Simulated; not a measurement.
# TlS2Pt, PBE: a self-consistent calculation at fixed positions

Program: an electronic-structure code (development build), plane waves with its own PAW datasets. The cell is a known structure type with other elements put in, then strained and with its atoms displaced. It was generated, and needn't be a real material.

## Input

Lengths are in Å, energies in eV and positions fractional. Keys for the starting density, mixing and convergence are left out.

```yaml
crystal:
  lattice:
    - [3.612512, 0.022047, 0.014989]
    - [-1.787163, 3.097857, -0.005203]
    - [-1.768937, 1.030731, 7.43103]
  atoms:
    - { symbol: Tl, position: [0.178237, 0.843234, 0.473852] }
    - { symbol: S, position: [0.425356, 0.66131, 0.183704] }
    - { symbol: Pt, position: [0.999422, 0.943934, 0.029907] }
    - { symbol: S, position: [0.535722, 0.402913, 0.807649] }
kpoints:
  mp_grid: { grid: [6, 6, 3], shift: [0.5, 0.5, 0.0] }
magnetization:
  spin_polarized: false
scf:
  occupations: { method: fermi_dirac }
  lower_state_search: "off"
hamiltonian:
  pseudopotentials: { kind: paw }
  xc: pbe
basis:
  ecutwfc: 420
```

## Result

- Free energy: -25771.3150 eV per cell, -6442.8288 eV per atom (its zero depends on the PAW datasets)
- Energy extrapolated to zero smearing: -25771.2764 eV per cell
- Valence electrons: 43
- k-points at the start of the run: 54
- Spin: not polarised

Electrons near each atom are the smooth valence density's integral over a sphere (radii in Å: Tl 1.40, S 1.32, Pt 1.40). The spheres may overlap, only waves up to 11 Å⁻¹ are summed, and the values aren't ionic charges.

| Atom | Electrons |
|---|---|
| Tl 1 | 11.22 |
| S 2 | 5.59 |
| Pt 3 | 17.09 |
| S 4 | 5.17 |

Long-wave Fourier components of the smooth valence density, as its integral over the cell times exp(-iG·r), in electrons:

| h k l | d, Å | Re | Im |
|---|---|---|---|
| 0 0 1 | 7.438 | 8.76 | -4.78 |
| 0 0 2 | 3.719 | 14.7 | -2.21 |
| 1 0 0 | 3.113 | 9.17 | -7.06 |
| 0 1 0 | 3.078 | 10.6 | 10.5 |
| 1 -1 -1 | 3.075 | 11.9 | 2.61 |
| 1 0 -1 | 3.016 | 8.51 | 8.73 |
| 1 -1 0 | 2.998 | 8.57 | -8.97 |
| 0 1 1 | 2.996 | 9.87 | -4.93 |
| 1 0 1 | 2.746 | 3.25 | 2.84 |
| 0 1 -1 | 2.714 | 0.27 | 1.45 |
| 1 -1 -2 | 2.707 | 1.35 | -4.82 |
| 1 0 -2 | 2.558 | 12.5 | -2.01 |
| 1 -1 1 | 2.558 | 13.3 | 1.78 |
| 0 1 2 | 2.553 | 14.1 | 4.75 |

This state isn't known to be the ground state.
